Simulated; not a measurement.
# Si2S2Hf2, Hartree-Fock: a self-consistent calculation at fixed positions

Program: an electronic-structure code (development build), plane waves with its own PAW datasets. The cell is strained, with displaced atoms. It was generated, and needn't be a real material.

## Input

Lengths are in Å, energies in eV and positions fractional. Keys for the starting density, mixing and convergence are left out.

```yaml
crystal:
  lattice:
    - [3.452875, 0.007229, -0.00548]
    - [0.007229, 3.493183, 0.04951]
    - [-0.012454, 0.112523, 7.980007]
  atoms:
    - { symbol: Si, position: [0.016174, 0.035121, 0.002039] }
    - { symbol: Si, position: [0.480954, 0.420615, 0.02369] }
    - { symbol: S, position: [0.054851, 0.478135, 0.600201] }
    - { symbol: S, position: [0.452754, 0.944251, 0.380435] }
    - { symbol: Hf, position: [0.984362, 0.443517, 0.259342] }
    - { symbol: Hf, position: [0.485936, 0.99779, 0.715716] }
kpoints:
  mp_grid: { grid: [3, 3, 1], shift: [0, 0, 0] }
magnetization:
  spin_polarized: false
scf:
  occupations: { method: fermi_dirac }
hamiltonian:
  pseudopotentials: { kind: paw }
  xc: hf
basis:
  ecutwfc: 420
```

## Result

The hybrid ran on the mesh above. Its free energy and density were then corrected to a 5×5×3 mesh, by adding the change that a PBE run showed between the two meshes.

- Free energy: -34220.3498 eV per cell, -5703.3916 eV per atom (its zero depends on the PAW datasets)
- Valence electrons: 72
- k-points at the start of the run: 5
- Spin: not polarised

Electrons near each atom are the smooth valence density's integral over a sphere (radii in Å: Si 1.40, S 1.32, Hf 1.40). The spheres may overlap, only waves up to 11 Å⁻¹ are summed, and the values aren't ionic charges.

| Atom | Electrons |
|---|---|
| Si 1 | 4.03 |
| Si 2 | 4.08 |
| S 3 | 5.76 |
| S 4 | 5.72 |
| Hf 5 | 24.06 |
| Hf 6 | 23.82 |

Long-wave Fourier components of the smooth valence density, as the integral over the cell of the density times exp(-iG·r), in electrons:

| h k l | d, Å | Re | Im |
|---|---|---|---|
| 0 0 1 | 7.978 | -8.06 | -1.60 |
| 0 0 2 | 3.989 | -33.1 | -6.53 |
| 0 1 0 | 3.492 | 1.09 | -6.84 |
| 1 0 0 | 3.453 | 0.01 | -2.31 |
| 0 1 1 | 3.233 | -8.10 | 30.0 |
| 1 0 -1 | 3.172 | -0.66 | 32.8 |
| 0 1 -1 | 3.166 | 3.23 | -31.8 |
| 1 0 1 | 3.165 | 5.91 | -30.0 |
| 0 1 2 | 2.665 | -0.46 | 0.61 |
| 0 0 3 | 2.659 | 15.5 | 2.94 |
| 1 0 -2 | 2.615 | 0.01 | -5.30 |
| 1 0 2 | 2.606 | -1.73 | 3.92 |
| 0 1 -2 | 2.591 | 0.41 | 8.80 |
| 1 1 0 | 2.461 | -30.3 | -8.58 |

This state isn't known to be the ground state.
